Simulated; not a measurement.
# Sr2Si4, HSE06: a self-consistent calculation at fixed positions

Program: an electronic-structure code (development build), plane waves with its own PAW datasets. The cell matches entry 1533940 of the Crystallography Open Database, at 0.987 times its volume per atom.

## Input

Lengths are in Å, energies in eV and positions fractional. Keys for the starting density, mixing and convergence are left out.

```yaml
crystal:
  lattice:
    - [-2.20497253, 2.20497253, 6.89122369]
    - [2.20497253, -2.20497253, 6.89122369]
    - [2.20497253, 2.20497253, -6.89122369]
  atoms:
    - { symbol: Sr, position: [0.875, 0.125, 0.75] }
    - { symbol: Sr, position: [0.125, 0.875, 0.25] }
    - { symbol: Si, position: [0.54103, 0.29103, 0.25] }
    - { symbol: Si, position: [0.29103, 0.54103, 0.75] }
    - { symbol: Si, position: [0.45897, 0.70897, 0.75] }
    - { symbol: Si, position: [0.70897, 0.45897, 0.25] }
kpoints:
  mp_grid: { grid: [3, 3, 4], shift: [0, 0, 0] }
magnetization:
  spin_polarized: false
scf:
  occupations: { method: fermi_dirac, width: 0.0185 }
hamiltonian:
  pseudopotentials: { kind: paw }
  xc: hse06
basis:
  ecutwfc: 420
```

## Result

The hybrid ran on the mesh above. Its free energy and density were then corrected to a 4×4×6 mesh, by adding the change that a PBE run showed between the two meshes.

- Free energy: -9640.7528 eV per cell, -1606.7921 eV per atom (its zero depends on the PAW datasets)
- Valence electrons: 36
- k-points at the start of the run: 14
- Spin: not polarised

Electrons near each atom are the smooth valence density's integral over a sphere (radii in Å: Sr 1.40, Si 1.40). The spheres may overlap, only waves up to 11 Å⁻¹ are summed, and the values aren't ionic charges.

| Atom | Electrons |
|---|---|
| Sr 1 | 8.10 |
| Sr 2 | 8.10 |
| Si 3 | 3.41 |
| Si 4 | 3.41 |
| Si 5 | 3.41 |
| Si 6 | 3.41 |

Long-wave Fourier components of the smooth valence density, as its integral over the cell times exp(-iG·r), in electrons:

| h k l | d, Å | Re | Im |
|---|---|---|---|
| 0 1 0 | 4.200 | 3.93 | 0.00 |
| 0 1 -1 | 4.200 | -3.93 | 0.00 |
| 1 0 0 | 4.200 | 3.93 | 0.00 |
| 1 0 -1 | 4.200 | 3.93 | 0.00 |
| 2 2 -2 | 3.446 | -7.53 | 0.00 |
| 1 2 -2 | 3.181 | -6.92 | 0.00 |
| 1 2 -1 | 3.181 | -6.93 | 0.00 |
| 2 1 -2 | 3.181 | -6.92 | 0.00 |
| 2 1 -1 | 3.181 | 6.93 | 0.00 |
| 0 2 -1 | 2.841 | -10.4 | 0.00 |
| 1 1 0 | 2.841 | 10.4 | 0.00 |
| 1 1 -2 | 2.841 | -10.3 | 0.00 |
| 2 0 -1 | 2.841 | 10.4 | 0.00 |
| 2 3 -3 | 2.337 | 5.39 | 0.00 |

This state isn't known to be the ground state.
